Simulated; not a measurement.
# Cl4Mn2, LDA: a self-consistent calculation at fixed positions

Program: an electronic-structure code (development build), plane waves with its own PAW datasets. The cell is a known structure type with other elements put in, then strained and with its atoms displaced. It was generated, and needn't be a real material. It carries a charge of -2 e.

## Input

Lengths are in Å, energies in eV and positions fractional. Keys for the starting density, mixing and convergence are left out.

```yaml
crystal:
  lattice:
    - [5.910584, -0.127113, 0.100902]
    - [-0.127113, 5.840808, -0.237762]
    - [0.068732, -0.161957, 4.232763]
  atoms:
    - { symbol: Cl, position: [0.320698, 0.295177, 0.999117] }
    - { symbol: Cl, position: [0.198339, 0.813146, 0.491542] }
    - { symbol: Cl, position: [0.696495, 0.678886, 0.010668] }
    - { symbol: Cl, position: [0.798207, 0.196531, 0.513796] }
    - { symbol: Mn, position: [0.008173, 0.00361, 0.977616], spin: 4.5, spin_axis: [0.01622, -0.03823, 0.99914] }
    - { symbol: Mn, position: [0.492647, 0.508747, 0.498363], spin: -4.5, spin_axis: [0.01622, -0.03823, 0.99914] }
kpoints:
  mp_grid: { grid: [3, 3, 4], shift: [0.0, 0.0, 0.0] }
magnetization:
  noncollinear: true
  spin_orbit: false
scf:
  occupations: { method: fermi_dirac, width: 0.0159 }
hamiltonian:
  pseudopotentials: { kind: paw }
  xc: lda
total_charge: -2
basis:
  ecutwfc: 420
```

## Result

- Free energy: -11850.0910 eV per cell, -1975.0152 eV per atom (its zero depends on the PAW datasets)
- Energy extrapolated to zero smearing: -11850.0873 eV per cell
- Valence electrons: 60
- k-points at the start of the run: 19
- Spin: spinor wavefunctions
- Total spin moment of the cell: about (-0.1, 0.3, -8.1) μB

Electrons near each atom are the smooth valence density's integral over a sphere (radii in Å: Cl 1.28, Mn 1.40). The spheres may overlap, only waves up to 11 Å⁻¹ are summed, and the values aren't ionic charges. The spin moments are the program's own, under a smooth weight round each atom that overlaps its neighbours', so an atom can show some of a neighbour's spin and they needn't add up to the total.

| Atom | Electrons | Spin moment (x, y, z), μB |
|---|---|---|
| Cl 1 | 6.30 | 0.00, 0.00, -0.10 |
| Cl 2 | 6.28 | 0.00, 0.00, -0.10 |
| Cl 3 | 6.28 | 0.00, 0.00, -0.09 |
| Cl 4 | 6.26 | 0.00, 0.00, -0.08 |
| Mn 5 | 14.18 | -0.06, 0.13, -3.45 |
| Mn 6 | 14.18 | -0.06, 0.13, -3.43 |

Long-wave Fourier components of the smooth valence density, as the integral over the cell of the density times exp(-iG·r), in electrons:

| h k l | d, Å | Re | Im |
|---|---|---|---|
| 1 0 0 | 5.904 | -0.84 | -1.02 |
| 0 1 0 | 5.824 | 0.04 | -0.04 |
| 1 -1 0 | 4.235 | 26.5 | -0.77 |
| 0 0 1 | 4.221 | -0.13 | 1.45 |
| 1 1 0 | 4.063 | 26.7 | -1.39 |
| 0 1 -1 | 3.552 | 15.7 | -2.92 |
| 1 0 1 | 3.485 | 16.5 | 1.90 |
| 1 0 -1 | 3.385 | 16.7 | -1.73 |
| 0 1 1 | 3.298 | 17.1 | 0.80 |
| 1 -1 1 | 3.115 | 12.7 | -1.10 |
| 1 1 -1 | 2.977 | -12.0 | -2.31 |
| 2 0 0 | 2.952 | 10.2 | 0.28 |
| 0 2 0 | 2.912 | 10.6 | -2.11 |
| 1 1 1 | 2.880 | -11.6 | 0.92 |

This state isn't known to be the ground state.
